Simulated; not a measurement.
# Sn4Cu4Gd4, PBE: a self-consistent calculation at fixed positions

Program: an electronic-structure code (development build), plane waves with its own PAW datasets. The cell is a known structure type with other elements put in, then strained and with its atoms displaced. It was generated, and needn't be a real material.

## Input

Lengths are in Å, energies in eV and positions fractional. Keys for the starting density, mixing and convergence are left out.

```yaml
crystal:
  lattice:
    - [7.645438, -0.078567, -0.103951]
    - [-0.049738, 4.648725, -0.012059]
    - [-0.108986, -0.019971, 8.120478]
  atoms:
    - { symbol: Sn, position: [0.769368, 0.258077, 0.630697] }
    - { symbol: Sn, position: [0.743478, 0.715817, 0.136865] }
    - { symbol: Sn, position: [0.231564, 0.228864, 0.856015] }
    - { symbol: Sn, position: [0.268159, 0.759345, 0.386485] }
    - { symbol: Cu, position: [0.15345, 0.244183, 0.558693] }
    - { symbol: Cu, position: [0.367169, 0.737834, 0.07267] }
    - { symbol: Cu, position: [0.650543, 0.262696, 0.962063] }
    - { symbol: Cu, position: [0.860441, 0.771085, 0.445539] }
    - { symbol: Gd, position: [0.016606, 0.266881, 0.152003] }
    - { symbol: Gd, position: [0.470584, 0.753981, 0.682556] }
    - { symbol: Gd, position: [0.534943, 0.276395, 0.315019] }
    - { symbol: Gd, position: [0.985807, 0.73852, 0.816449] }
kpoints:
  mp_grid: { grid: [3, 4, 3], shift: [0.0, 0.0, 0.5] }
magnetization:
  spin_polarized: false
scf:
  occupations: { method: fermi_dirac }
  lower_state_search: "off"
hamiltonian:
  pseudopotentials: { kind: paw }
  xc: pbe
basis:
  ecutwfc: 420
```

## Result

- Free energy: -87902.2565 eV per cell, -7325.1880 eV per atom (its zero depends on the PAW datasets)
- Energy extrapolated to zero smearing: -87900.5267 eV per cell
- Valence electrons: 204
- k-points at the start of the run: 19
- Spin: not polarised

Electrons near each atom are the smooth valence density's integral over a sphere (radii in Å: Sn 1.40, Cu 1.40, Gd 1.40). The spheres may overlap, only waves up to 11 Å⁻¹ are summed, and the values aren't ionic charges.

| Atom | Electrons |
|---|---|
| Sn 1 | 12.31 |
| Sn 2 | 12.44 |
| Sn 3 | 12.45 |
| Sn 4 | 12.38 |
| Cu 5 | 18.40 |
| Cu 6 | 18.28 |
| Cu 7 | 18.33 |
| Cu 8 | 18.30 |
| Gd 9 | 15.83 |
| Gd 10 | 15.81 |
| Gd 11 | 15.85 |
| Gd 12 | 15.88 |

Long-wave Fourier components of the smooth valence density, as the integral over the cell of the density times exp(-iG·r), in electrons:

| h k l | d, Å | Re | Im |
|---|---|---|---|
| 0 0 1 | 8.118 | 0.62 | -0.41 |
| 1 0 0 | 7.642 | 0.71 | 0.67 |
| 1 0 -1 | 5.641 | -18.7 | -3.79 |
| 1 0 1 | 5.491 | -7.65 | 11.1 |
| 0 1 0 | 4.648 | -5.03 | -0.05 |
| 0 0 2 | 4.059 | 15.5 | -9.24 |
| 0 1 -1 | 4.043 | -12.1 | -8.45 |
| 0 1 1 | 4.024 | -0.08 | 0.00 |
| 1 -1 0 | 4.009 | 0.55 | 0.46 |
| 1 1 0 | 3.934 | 5.18 | -8.44 |
| 2 0 0 | 3.821 | -5.93 | 1.87 |
| 1 0 -2 | 3.626 | 2.89 | 0.54 |
| 1 -1 -1 | 3.608 | -18.7 | -0.08 |
| 1 -1 1 | 3.581 | -20.0 | 0.69 |

This state isn't known to be the ground state. Spin polarisation was switched off, and a magnetic state may lie much lower.
